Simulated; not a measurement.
# RuF3, r2SCAN: a self-consistent calculation at fixed positions

Program: an electronic-structure code (development build), plane waves with its own PAW datasets. The cell is a known structure type with other elements put in, at an estimated volume. It was generated, and needn't be a real material.

## Input

Lengths are in Å, energies in eV and positions fractional. Keys for the starting density, mixing and convergence are left out.

```yaml
crystal:
  lattice:
    - [3.85545642, 0.0, 0.0]
    - [0.0, 3.85545642, 0.0]
    - [0.0, 0.0, 3.85545642]
  atoms:
    - { symbol: Ru, position: [0.0, 0.0, 0.0], spin: 2.0 }
    - { symbol: F, position: [0.5, 0.0, 0.0] }
    - { symbol: F, position: [0.0, 0.5, 0.0] }
    - { symbol: F, position: [0.0, 0.0, 0.5] }
kpoints:
  mp_grid: { grid: [5, 5, 5], shift: [0.5, 0.5, 0.5] }
magnetization:
  spin_polarized: true
scf:
  occupations: { method: fermi_dirac }
hamiltonian:
  pseudopotentials: { kind: paw }
  xc: r2scan
basis:
  ecutwfc: 500
```

## Result

- Free energy: -8318.0186 eV per cell, -2079.5047 eV per atom (its zero depends on the PAW datasets)
- Energy extrapolated to zero smearing: -8317.9811 eV per cell
- Valence electrons: 37
- k-points at the start of the run: 10
- Spin: collinear
- Total spin moment of the cell: about 1.0 μB

Electrons near each atom are the smooth valence density's integral over a sphere (radii in Å: Ru 1.40, F 0.96). The spheres may overlap, only waves up to 11 Å⁻¹ are summed, and the values aren't ionic charges. The spin moments are the program's own, from other spheres that don't overlap.

| Atom | Electrons | Spin moment, μB |
|---|---|---|
| Ru 1 | 15.79 | 0.58 |
| F 2 | 6.82 | 0.06 |
| F 3 | 6.82 | 0.06 |
| F 4 | 6.82 | 0.06 |

Long-wave Fourier components of the smooth valence density, as its integral over the cell times exp(-iG·r), in electrons:

| h k l | d, Å | Re | Im |
|---|---|---|---|
| 0 0 1 | 3.856 | 17.3 | 0.00 |
| 0 1 0 | 3.856 | 17.3 | 0.00 |
| 1 0 0 | 3.856 | 17.3 | 0.00 |
| 0 1 1 | 2.726 | 3.49 | 0.00 |
| 0 1 -1 | 2.726 | 3.49 | 0.00 |
| 1 0 1 | 2.726 | 3.49 | 0.00 |
| 1 0 -1 | 2.726 | 3.49 | 0.00 |
| 1 1 0 | 2.726 | 3.49 | 0.00 |
| 1 -1 0 | 2.726 | 3.49 | 0.00 |
| 1 1 1 | 2.226 | -6.40 | 0.00 |
| 1 1 -1 | 2.226 | -6.40 | 0.00 |
| 1 -1 1 | 2.226 | -6.40 | 0.00 |
| 1 -1 -1 | 2.226 | -6.40 | 0.00 |
| 0 0 2 | 1.928 | 16.9 | 0.00 |

This state isn't known to be the ground state.
